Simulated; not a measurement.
# F3KMn, r2SCAN: a self-consistent calculation at fixed positions

Program: an electronic-structure code (development build), plane waves with its own PAW datasets. The cell is strained, with displaced atoms. It was generated, and needn't be a real material.

## Input

Lengths are in Å, energies in eV and positions fractional. Keys for the starting density, mixing and convergence are left out.

```yaml
crystal:
  lattice:
    - [4.227953, -0.025478, -0.038704]
    - [-0.025478, 4.201033, -0.034818]
    - [-0.038704, -0.034818, 4.255306]
  atoms:
    - { symbol: F, position: [0.484888, 0.995319, 0.97264] }
    - { symbol: F, position: [0.996357, 0.512649, 0.011798] }
    - { symbol: F, position: [0.995328, 0.007859, 0.470742] }
    - { symbol: K, position: [0.54, 0.490076, 0.543828] }
    - { symbol: Mn, position: [0.99748, 0.977735, 0.970504] }
kpoints:
  mp_grid: { grid: [4, 4, 4], shift: [0.5, 0.0, 0.0] }
magnetization:
  spin_polarized: true
scf:
  occupations: { method: fermi_dirac }
hamiltonian:
  pseudopotentials: { kind: paw }
  xc: r2scan
basis:
  ecutwfc: 500
```

## Result

- Free energy: -7881.7892 eV per cell, -1576.3578 eV per atom (its zero depends on the PAW datasets)
- Energy extrapolated to zero smearing: -7881.7892 eV per cell
- Valence electrons: 45
- k-points at the start of the run: 32
- Spin: collinear
- Total spin moment of the cell: about 5.0 μB

Electrons near each atom are the smooth valence density's integral over a sphere (radii in Å: F 0.96, K 1.40, Mn 1.40). The spheres may overlap, only waves up to 11 Å⁻¹ are summed, and the values aren't ionic charges. The spin moments are the program's own, from other spheres that don't overlap.

| Atom | Electrons | Spin moment, μB |
|---|---|---|
| F 1 | 6.75 | 0.07 |
| F 2 | 6.76 | 0.07 |
| F 3 | 6.74 | 0.07 |
| K 4 | 7.82 | 0.00 |
| Mn 5 | 14.19 | 4.08 |

Long-wave Fourier components of the smooth valence density, as its integral over the cell times exp(-iG·r), in electrons:

| h k l | d, Å | Re | Im |
|---|---|---|---|
| 0 0 1 | 4.254 | 11.9 | 3.43 |
| 1 0 0 | 4.227 | 12.1 | 1.52 |
| 0 1 0 | 4.200 | 11.8 | 1.65 |
| 1 0 -1 | 3.027 | 9.78 | 0.20 |
| 0 1 -1 | 3.014 | 9.64 | 1.74 |
| 1 -1 0 | 2.998 | 9.51 | -3.34 |
| 1 0 1 | 2.971 | 9.17 | -3.38 |
| 0 1 1 | 2.965 | 9.08 | 3.45 |
| 1 1 0 | 2.961 | 9.56 | 0.17 |
| 1 1 -1 | 2.459 | -9.45 | 0.51 |
| 1 -1 -1 | 2.452 | -9.84 | -2.46 |
| 1 -1 1 | 2.449 | -8.56 | 0.27 |
| 1 1 1 | 2.403 | -9.11 | 3.23 |
| 0 0 2 | 2.127 | 22.6 | 3.60 |

This state isn't known to be the ground state.
